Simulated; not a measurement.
# SrCl2, a composed functional: a self-consistent calculation at fixed positions

Program: an electronic-structure code (development build), plane waves with its own PAW datasets. The cell is a crystal's, with a point defect. It was generated, and needn't be a real material.

## Input

Lengths are in Å, energies in eV and positions fractional. Keys for the starting density, mixing and convergence are left out.

```yaml
crystal:
  lattice:
    - [0.063731, 3.573266, 3.572957]
    - [3.466764, 0.06849, 3.568199]
    - [3.435738, 3.537482, 0.099516]
  atoms:
    - { symbol: Sr, position: [0.027617, 0.992956, 0.971527] }
    - { symbol: Cl, position: [0.247342, 0.255593, 0.231862] }
    - { symbol: Cl, position: [0.773988, 0.745099, 0.715011] }
kpoints:
  mp_grid: { grid: [3, 3, 3], shift: [0, 0, 0] }
magnetization:
  spin_polarized: false
scf:
  occupations: { method: fermi_dirac }
hamiltonian:
  pseudopotentials: { kind: paw }
  xc:
    exchange: pbe
    correlation: pbe
    exx: { coeff: 0.283, omega: 0.186 }
basis:
  ecutwfc: 420
```

## Result

The hybrid ran on the mesh above. Its free energy and density were then corrected to a 5×5×5 mesh, by adding the change that a PBE run showed between the two meshes.

- Free energy: -5715.4753 eV per cell, -1905.1584 eV per atom (its zero depends on the PAW datasets)
- Valence electrons: 24
- k-points at the start of the run: 14
- Spin: not polarised

Electrons near each atom are the smooth valence density's integral over a sphere (radii in Å: Sr 1.40, Cl 1.28). The spheres may overlap, only waves up to 11 Å⁻¹ are summed, and the values aren't ionic charges.

| Atom | Electrons |
|---|---|
| Sr 1 | 7.95 |
| Cl 2 | 6.29 |
| Cl 3 | 6.29 |

Long-wave Fourier components of the smooth valence density, as its integral over the cell times exp(-iG·r), in electrons:

| h k l | d, Å | Re | Im |
|---|---|---|---|
| 1 1 1 | 4.114 | 6.22 | 0.31 |
| 1 0 0 | 4.014 | 6.81 | -1.10 |
| 0 1 0 | 4.010 | 5.75 | 0.27 |
| 0 0 1 | 3.962 | 5.42 | 0.98 |
| 1 0 1 | 3.520 | -3.22 | -0.85 |
| 1 1 0 | 3.519 | -3.28 | -0.11 |
| 0 1 1 | 3.418 | -3.11 | -0.20 |
| 2 1 1 | 2.526 | 8.93 | -0.29 |
| 1 2 1 | 2.486 | 8.66 | 0.82 |
| 1 1 2 | 2.463 | 8.26 | 2.11 |
| 0 1 -1 | 2.453 | 8.34 | -1.30 |
| 1 -1 0 | 2.442 | 8.27 | -1.07 |
| 1 0 -1 | 2.419 | 7.85 | -2.29 |
| 2 2 1 | 2.152 | 2.91 | -0.21 |

This state isn't known to be the ground state.
